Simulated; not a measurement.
# Rh2LuSi2, a composed functional: a self-consistent calculation at fixed positions

Program: an electronic-structure code (development build), plane waves with its own PAW datasets. The cell is strained, with displaced atoms. It was generated, and needn't be a real material.

## Input

Lengths are in Å, energies in eV and positions fractional. Keys for the starting density, mixing and convergence are left out.

```yaml
crystal:
  lattice:
    - [-0.020929, 3.991987, -0.024383]
    - [4.027442, -0.020929, -0.047357]
    - [2.061683, 2.015612, -4.976284]
  atoms:
    - { symbol: Rh, position: [0.763304, 0.290979, 0.482352], spin: 1.0 }
    - { symbol: Rh, position: [0.251401, 0.773524, 0.516818], spin: 1.0 }
    - { symbol: Lu, position: [0.002881, 0.988227, 0.005749] }
    - { symbol: Si, position: [0.397063, 0.322698, 0.273233] }
    - { symbol: Si, position: [0.62602, 0.642955, 0.695811] }
kpoints:
  mp_grid: { grid: [3, 3, 2], shift: [0, 0, 0] }
magnetization:
  spin_polarized: true
scf:
  occupations: { method: fermi_dirac }
hamiltonian:
  pseudopotentials: { kind: paw }
  xc: { exchange: pbesol, correlation: pbesol, exx: { coeff: 0.304 } }
basis:
  ecutwfc: 420
```

## Result

The hybrid ran on the mesh above. Its free energy and density were then corrected to a 5×5×4 mesh, by adding the change that a PBEsol run showed between the two meshes.

- Free energy: -28633.7888 eV per cell, -5726.7578 eV per atom (its zero depends on the PAW datasets)
- Valence electrons: 67
- k-points at the start of the run: 10
- Spin: collinear
- Total spin moment of the cell: about -0.1 μB

Electrons near each atom are the smooth valence density's integral over a sphere (radii in Å: Rh 1.40, Lu 1.40, Si 1.40). The spheres may overlap, only waves up to 11 Å⁻¹ are summed, and the values aren't ionic charges. The spin moments are the program's own, from other spheres that don't overlap.

| Atom | Electrons | Spin moment, μB |
|---|---|---|
| Rh 1 | 16.97 | -0.01 |
| Rh 2 | 17.07 | -0.01 |
| Lu 3 | 22.75 | -0.02 |
| Si 4 | 4.36 | 0.00 |
| Si 5 | 4.55 | 0.00 |

Long-wave Fourier components of the smooth valence density, as its integral over the cell times exp(-iG·r), in electrons:

| h k l | d, Å | Re | Im |
|---|---|---|---|
| 0 0 1 | 4.939 | -8.25 | -0.96 |
| 0 1 1 | 3.760 | 15.4 | 0.49 |
| 1 0 1 | 3.717 | 19.3 | -1.15 |
| 0 1 0 | 3.698 | 15.8 | 1.49 |
| 1 0 0 | 3.685 | 17.4 | -0.20 |
| 1 -1 0 | 2.850 | -2.13 | -5.14 |
| 1 1 1 | 2.820 | -1.57 | 5.64 |
| 0 1 2 | 2.579 | 19.5 | -0.21 |
| 1 0 2 | 2.556 | 13.2 | -1.12 |
| 1 0 -1 | 2.525 | 13.6 | 0.26 |
| 0 1 -1 | 2.520 | 19.1 | 1.11 |
| 1 -1 -1 | 2.477 | 32.6 | 1.89 |
| 1 1 2 | 2.476 | 31.8 | -4.64 |
| 0 0 2 | 2.470 | 31.3 | -1.18 |

This state isn't known to be the ground state.
